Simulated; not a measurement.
# Si4La2, PBE +U with spin-orbit coupling: a self-consistent calculation at fixed positions

Program: an electronic-structure code (development build), plane waves with its own PAW datasets. The cell is a known structure type with other elements put in, at an estimated volume. It was generated, and needn't be a real material.

## Input

Lengths are in Å, energies in eV and positions fractional. Keys for the starting density, mixing and convergence are left out.

```yaml
crystal:
  lattice:
    - [4.106676, 0.0, 0.0]
    - [2.053338, -8.164041, 0.0]
    - [0.0, 0.0, -4.069]
  atoms:
    - { symbol: Si, position: [0.4478, 0.1044, 0.75] }
    - { symbol: Si, position: [0.5522, 0.8956, 0.25] }
    - { symbol: La, position: [0.1054, 0.7892, 0.75] }
    - { symbol: La, position: [0.8946, 0.2108, 0.25] }
    - { symbol: Si, position: [0.7504, 0.4992, 0.75] }
    - { symbol: Si, position: [0.2496, 0.5008, 0.25] }
kpoints:
  mp_grid: { grid: [5, 3, 5], shift: [0.0, 0.0, 0.5] }
magnetization:
  noncollinear: true
  spin_orbit: true
scf:
  occupations: { method: fermi_dirac }
hamiltonian:
  pseudopotentials: { kind: paw_fr }
  xc: pbe
  hubbard:
    projectors: all-electron-ortho-atomic
    sites: [{ species: La, l: f, u: 6.95, j: 0.53 }]
basis:
  ecutwfc: 420
```

## Result

- Free energy: -15055.1308 eV per cell, -2509.1885 eV per atom (its zero depends on the PAW datasets)
- Energy extrapolated to zero smearing: -15055.0586 eV per cell
- Valence electrons: 38
- k-points at the start of the run: 24
- Spin: spinor wavefunctions, with every site's spin moment under 0.01 μB

Electrons near each atom are the smooth valence density's integral over a sphere (radii in Å: Si 1.40, La 1.40). The spheres may overlap, only waves up to 11 Å⁻¹ are summed, and the values aren't ionic charges.

| Atom | Electrons |
|---|---|
| Si 1 | 3.25 |
| Si 2 | 3.25 |
| La 3 | 8.30 |
| La 4 | 8.30 |
| Si 5 | 3.04 |
| Si 6 | 3.04 |

Eigenvalues of the Hubbard occupation matrices (spin and orbital together):

- La 3 4f: 0.00 0.00 0.00 0.00 0.01 0.01 0.01 0.01 0.01 0.01 0.01 0.01 0.01 0.01
- La 4 4f: 0.00 0.00 0.00 0.00 0.01 0.01 0.01 0.01 0.01 0.01 0.01 0.01 0.01 0.01

Long-wave Fourier components of the smooth valence density, as its integral over the cell times exp(-iG·r), in electrons:

| h k l | d, Å | Re | Im |
|---|---|---|---|
| 0 1 0 | 8.164 | 3.19 | 0.00 |
| 0 2 0 | 4.082 | -5.82 | 0.00 |
| 1 0 0 | 3.983 | 5.71 | 0.00 |
| 1 1 0 | 3.983 | 5.71 | 0.00 |
| 0 1 1 | 3.642 | -8.18 | 0.00 |
| 0 1 -1 | 3.642 | 8.18 | 0.00 |
| 1 2 0 | 3.278 | -5.16 | 0.00 |
| 1 -1 0 | 3.278 | -5.16 | 0.00 |
| 0 2 1 | 2.882 | -1.66 | 0.00 |
| 0 2 -1 | 2.882 | 1.66 | 0.00 |
| 1 0 1 | 2.846 | 3.23 | 0.00 |
| 1 0 -1 | 2.846 | -3.23 | 0.00 |
| 1 1 1 | 2.846 | -3.23 | 0.00 |
| 1 1 -1 | 2.846 | 3.23 | 0.00 |

This state isn't known to be the ground state.
